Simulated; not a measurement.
# B12Th2, r2SCAN: a self-consistent calculation at fixed positions

Program: an electronic-structure code (development build), plane waves with its own PAW datasets. The cell is strained, with displaced atoms. It was generated, and needn't be a real material.

## Input

Lengths are in Å, energies in eV and positions fractional. Keys for the starting density, mixing and convergence are left out.

```yaml
crystal:
  lattice:
    - [8.44201, 0.00677, -0.029621]
    - [0.003385, 4.043621, 0.014743]
    - [-0.01481, 0.014743, 4.079043]
  atoms:
    - { symbol: B, position: [0.101552, 0.476673, 0.46333] }
    - { symbol: B, position: [0.627465, 0.514476, 0.487185] }
    - { symbol: B, position: [0.244389, 0.183513, 0.535474] }
    - { symbol: B, position: [0.73354, 0.225, 0.458216] }
    - { symbol: B, position: [0.402243, 0.467313, 0.494451] }
    - { symbol: B, position: [0.895077, 0.481684, 0.473105] }
    - { symbol: B, position: [0.247053, 0.794129, 0.466893] }
    - { symbol: B, position: [0.754021, 0.819925, 0.501007] }
    - { symbol: B, position: [0.245745, 0.517518, 0.196919] }
    - { symbol: B, position: [0.728438, 0.433052, 0.218659] }
    - { symbol: B, position: [0.25025, 0.51263, 0.796012] }
    - { symbol: B, position: [0.75079, 0.518611, 0.837532] }
    - { symbol: Th, position: [0.987166, 0.012013, 0.998742] }
    - { symbol: Th, position: [0.504106, 0.992862, 0.018694] }
kpoints:
  mp_grid: { grid: [2, 5, 5], shift: [0.0, 0.0, 0.0] }
magnetization:
  spin_polarized: false
scf:
  occupations: { method: fermi_dirac }
  lower_state_search: "off"
hamiltonian:
  pseudopotentials: { kind: paw }
  xc: r2scan
basis:
  ecutwfc: 500
```

## Result

- Free energy: -28369.1571 eV per cell, -2026.3684 eV per atom (its zero depends on the PAW datasets)
- Energy extrapolated to zero smearing: -28369.1131 eV per cell
- Valence electrons: 60
- k-points at the start of the run: 26
- Spin: not polarised

Electrons near each atom are the smooth valence density's integral over a sphere (radii in Å: B 1.15, Th 1.40). The spheres may overlap, only waves up to 11 Å⁻¹ are summed, and the values aren't ionic charges.

| Atom | Electrons |
|---|---|
| B 1 | 3.61 |
| B 2 | 4.21 |
| B 3 | 3.65 |
| B 4 | 4.47 |
| B 5 | 3.31 |
| B 6 | 3.45 |
| B 7 | 3.78 |
| B 8 | 3.54 |
| B 9 | 3.80 |
| B 10 | 4.56 |
| B 11 | 3.59 |
| B 12 | 3.41 |
| Th 13 | 8.52 |
| Th 14 | 8.52 |

Long-wave Fourier components of the smooth valence density, as its integral over the cell times exp(-iG·r), in electrons:

| h k l | d, Å | Re | Im |
|---|---|---|---|
| 1 0 0 | 8.442 | -0.17 | 1.51 |
| 2 0 0 | 4.221 | -1.98 | -0.63 |
| 0 0 1 | 4.079 | -0.81 | -2.55 |
| 0 1 0 | 4.043 | -0.93 | -1.28 |
| 1 0 -1 | 3.683 | -0.85 | -0.12 |
| 1 0 1 | 3.662 | 0.78 | 0.95 |
| 1 1 0 | 3.649 | 0.90 | -0.31 |
| 1 -1 0 | 3.644 | -0.82 | 0.76 |
| 2 0 -1 | 2.944 | 10.4 | 0.83 |
| 2 0 1 | 2.923 | 8.71 | 0.78 |
| 2 1 0 | 2.922 | 9.32 | 0.81 |
| 2 -1 0 | 2.917 | 9.64 | 1.00 |
| 0 1 1 | 2.882 | 8.08 | 0.93 |
| 0 1 -1 | 2.861 | 9.07 | 0.05 |

This state isn't known to be the ground state.
